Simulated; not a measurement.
# Er4Cu4S8, a composed functional: a self-consistent calculation at fixed positions

Program: an electronic-structure code (development build), plane waves with its own PAW datasets. The cell is strained, with displaced atoms. It was generated, and needn't be a real material.

## Input

Lengths are in Å, energies in eV and positions fractional. Keys for the starting density, mixing and convergence are left out.

```yaml
crystal:
  lattice:
    - [13.249189, -0.187977, -0.068854]
    - [-0.0558, 3.846529, 0.066164]
    - [-0.032376, 0.104806, 6.234723]
  atoms:
    - { symbol: Er, position: [0.128272, 0.267712, 0.501042] }
    - { symbol: Er, position: [0.361457, 0.748698, 0.990898] }
    - { symbol: Er, position: [0.636762, 0.255487, 0.001376] }
    - { symbol: Er, position: [0.868404, 0.745648, 0.509426] }
    - { symbol: Cu, position: [0.444669, 0.248694, 0.388161] }
    - { symbol: Cu, position: [0.051487, 0.729001, 0.897018] }
    - { symbol: Cu, position: [0.945127, 0.247198, 0.114543] }
    - { symbol: Cu, position: [0.554513, 0.769879, 0.607281] }
    - { symbol: S, position: [0.28844, 0.264325, 0.224248] }
    - { symbol: S, position: [0.205975, 0.762813, 0.744981] }
    - { symbol: S, position: [0.790735, 0.25145, 0.271242] }
    - { symbol: S, position: [0.712723, 0.748452, 0.78078] }
    - { symbol: S, position: [0.45726, 0.254362, 0.768189] }
    - { symbol: S, position: [0.033432, 0.743882, 0.275407] }
    - { symbol: S, position: [0.957056, 0.251544, 0.722659] }
    - { symbol: S, position: [0.543697, 0.740687, 0.24528] }
kpoints:
  mp_grid: { grid: [2, 5, 3], shift: [0.0, 0.5, 0.5] }
magnetization:
  spin_polarized: false
scf:
  occupations: { method: gaussian, width: 0.0101 }
  lower_state_search: standard
hamiltonian:
  pseudopotentials: { kind: paw }
  xc: { exchange: r2scan, correlation: pbesol }
basis:
  ecutwfc: 500
```

## Result

- Free energy: -82267.0084 eV per cell, -5141.6880 eV per atom (its zero depends on the PAW datasets)
- Energy extrapolated to zero smearing: -82267.0071 eV per cell
- Valence electrons: 212
- k-points at the start of the run: 16
- Spin: not polarised

Electrons near each atom are the smooth valence density's integral over a sphere (radii in Å: Er 1.40, Cu 1.40, S 1.32). The spheres may overlap, only waves up to 11 Å⁻¹ are summed, and the values aren't ionic charges.

| Atom | Electrons |
|---|---|
| Er 1 | 20.00 |
| Er 2 | 20.03 |
| Er 3 | 20.01 |
| Er 4 | 20.06 |
| Cu 5 | 18.53 |
| Cu 6 | 18.54 |
| Cu 7 | 18.55 |
| Cu 8 | 18.54 |
| S 9 | 5.52 |
| S 10 | 5.55 |
| S 11 | 5.53 |
| S 12 | 5.54 |
| S 13 | 5.53 |
| S 14 | 5.59 |
| S 15 | 5.58 |
| S 16 | 5.53 |

Long-wave Fourier components of the smooth valence density, as the integral over the cell of the density times exp(-iG·r), in electrons:

| h k l | d, Å | Re | Im |
|---|---|---|---|
| 1 0 0 | 13.245 | 2.07 | 0.85 |
| 2 0 0 | 6.622 | 46.4 | 1.00 |
| 0 0 1 | 6.232 | 0.11 | 0.79 |
| 1 0 -1 | 5.660 | -2.95 | -0.76 |
| 1 0 1 | 5.618 | -2.28 | -1.06 |
| 2 0 -1 | 4.560 | -29.0 | 0.94 |
| 2 0 1 | 4.517 | 20.0 | -1.25 |
| 3 0 0 | 4.415 | 3.91 | 0.47 |
| 0 1 0 | 3.844 | -3.33 | -0.16 |
| 1 -1 0 | 3.720 | -5.06 | 1.82 |
| 1 1 0 | 3.664 | -3.98 | 2.14 |
| 3 0 -1 | 3.619 | 77.0 | 1.50 |
| 3 0 1 | 3.586 | 77.7 | 0.04 |
| 2 -1 0 | 3.366 | 10.9 | 2.29 |

This state isn't known to be the ground state. Spin polarisation was switched off, and a magnetic state may lie much lower.
